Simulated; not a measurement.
# Al2CdS4, a composed functional: a self-consistent calculation at fixed positions

Program: an electronic-structure code (development build), plane waves with its own PAW datasets. The cell is a known structure type with other elements put in, then strained and with its atoms displaced. It was generated, and needn't be a real material.

## Input

Lengths are in Å, energies in eV and positions fractional. Keys for the starting density, mixing and convergence are left out.

```yaml
crystal:
  lattice:
    - [0.024102, 5.53443, -0.003723]
    - [5.511833, 0.024102, -0.009683]
    - [2.777019, 2.782746, -5.14643]
  atoms:
    - { symbol: Al, position: [0.516716, 0.476814, 0.998948] }
    - { symbol: Cd, position: [0.980418, 0.011936, 0.033269] }
    - { symbol: Al, position: [0.801318, 0.268509, 0.442562] }
    - { symbol: S, position: [0.414768, 0.383278, 0.754649] }
    - { symbol: S, position: [0.545716, 0.047653, 0.329267] }
    - { symbol: S, position: [0.83913, 0.863662, 0.760552] }
    - { symbol: S, position: [0.190301, 0.576238, 0.278178] }
kpoints:
  mp_grid: { grid: [2, 2, 2], shift: [0, 0, 0] }
magnetization:
  spin_polarized: false
scf:
  occupations: { method: fermi_dirac }
hamiltonian:
  pseudopotentials: { kind: paw }
  xc:
    exchange: pbe
    correlation: pbe
    exx: { coeff: 0.404, omega: 0.128 }
basis:
  ecutwfc: 420
```

## Result

The hybrid ran on the mesh above. Its free energy and density were then corrected to a 4×4×4 mesh, by adding the change that a PBE run showed between the two meshes.

- Free energy: -12954.9084 eV per cell, -1850.7012 eV per atom (its zero depends on the PAW datasets)
- Valence electrons: 50
- k-points at the start of the run: 8
- Spin: not polarised

Electrons near each atom are the smooth valence density's integral over a sphere (radii in Å: Al 1.40, Cd 1.40, S 1.32). The spheres may overlap, only waves up to 11 Å⁻¹ are summed, and the values aren't ionic charges.

| Atom | Electrons |
|---|---|
| Al 1 | 2.57 |
| Cd 2 | 18.71 |
| Al 3 | 2.06 |
| S 4 | 5.47 |
| S 5 | 5.34 |
| S 6 | 5.46 |
| S 7 | 5.44 |

Long-wave Fourier components of the smooth valence density, as its integral over the cell times exp(-iG·r), in electrons:

| h k l | d, Å | Re | Im |
|---|---|---|---|
| 0 0 1 | 5.140 | 14.3 | -3.29 |
| 1 0 1 | 4.876 | 12.6 | -1.77 |
| 1 0 0 | 4.870 | 11.5 | 2.13 |
| 0 1 1 | 4.865 | 13.5 | -3.38 |
| 0 1 0 | 4.850 | 15.1 | -1.70 |
| 1 1 1 | 3.922 | 15.1 | -1.27 |
| 1 -1 0 | 3.888 | 15.9 | 5.33 |
| 1 1 2 | 3.123 | 12.0 | -15.9 |
| 1 1 0 | 3.113 | 12.6 | 10.6 |
| 1 -1 -1 | 3.103 | 13.5 | -5.32 |
| 1 -1 1 | 3.099 | 18.6 | 9.62 |
| 1 0 2 | 2.915 | 13.4 | -4.27 |
| 0 1 2 | 2.915 | 12.6 | -6.13 |
| 1 0 -1 | 2.912 | 15.2 | 3.94 |

This state isn't known to be the ground state.
